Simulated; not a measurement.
# Ba4Ge2Al2N2, PBE: a self-consistent calculation at fixed positions

Program: an electronic-structure code (development build), plane waves with its own PAW datasets. The cell is a known structure type with other elements put in, then strained and with its atoms displaced. It was generated, and needn't be a real material.

## Input

Lengths are in Å, energies in eV and positions fractional. Keys for the starting density, mixing and convergence are left out.

```yaml
crystal:
  lattice:
    - [7.13057, 0.011418, -0.01953]
    - [0.006631, 4.182395, 0.029836]
    - [-2.98688, 0.057716, 8.533261]
  atoms:
    - { symbol: Ba, position: [0.803845, 0.293763, 0.019652] }
    - { symbol: Ba, position: [0.165994, 0.768204, 0.971931] }
    - { symbol: Ba, position: [0.811851, 0.264349, 0.625417] }
    - { symbol: Ba, position: [0.185415, 0.73713, 0.37158] }
    - { symbol: Ge, position: [0.347997, 0.246916, 0.708083] }
    - { symbol: Ge, position: [0.706049, 0.773383, 0.309271] }
    - { symbol: Al, position: [0.417701, 0.284071, 0.243397] }
    - { symbol: Al, position: [0.546231, 0.735271, 0.758626] }
    - { symbol: "N", position: [0.191164, 0.26844, 0.190101] }
    - { symbol: "N", position: [0.821589, 0.728361, 0.844476] }
kpoints:
  mp_grid: { grid: [3, 4, 2], shift: [0.5, 0.5, 0.5] }
magnetization:
  spin_polarized: false
scf:
  occupations: { method: fermi_dirac }
  lower_state_search: "off"
hamiltonian:
  pseudopotentials: { kind: paw }
  xc: pbe
total_charge: -1
basis:
  ecutwfc: 420
```

## Result

- Free energy: -34225.4488 eV per cell, -3422.5449 eV per atom (its zero depends on the PAW datasets)
- Energy extrapolated to zero smearing: -34225.3835 eV per cell
- Valence electrons: 85
- k-points at the start of the run: 12
- Spin: not polarised

Electrons near each atom are the smooth valence density's integral over a sphere (radii in Å: Ba 1.40, Ge 1.40, Al 1.40, N 1.02). The spheres may overlap, only waves up to 11 Å⁻¹ are summed, and the values aren't ionic charges.

| Atom | Electrons |
|---|---|
| Ba 1 | 7.57 |
| Ba 2 | 7.57 |
| Ba 3 | 7.45 |
| Ba 4 | 7.50 |
| Ge 5 | 13.02 |
| Ge 6 | 12.83 |
| Al 7 | 3.42 |
| Al 8 | 2.62 |
| N 9 | 5.08 |
| N 10 | 4.94 |

Long-wave Fourier components of the smooth valence density, as its integral over the cell times exp(-iG·r), in electrons:

| h k l | d, Å | Re | Im |
|---|---|---|---|
| 0 0 1 | 8.524 | 1.39 | 0.27 |
| 1 0 0 | 6.724 | 1.21 | 2.00 |
| 1 0 -1 | 6.420 | 2.67 | 3.28 |
| 1 0 1 | 4.588 | 11.5 | -3.91 |
| 1 0 -2 | 4.306 | 18.4 | 0.14 |
| 0 0 2 | 4.262 | -15.3 | 3.64 |
| 0 1 0 | 4.182 | -1.39 | 0.08 |
| 0 1 1 | 3.776 | 15.7 | -1.08 |
| 0 1 -1 | 3.733 | -18.2 | 0.83 |
| 1 1 0 | 3.564 | -11.7 | 4.03 |
| 2 0 -1 | 3.558 | 22.9 | -6.83 |
| 1 -1 0 | 3.539 | 9.42 | -4.62 |
| 1 -1 -1 | 3.510 | -15.5 | -1.20 |
| 1 1 -1 | 3.499 | 9.77 | -3.59 |

This state isn't known to be the ground state.
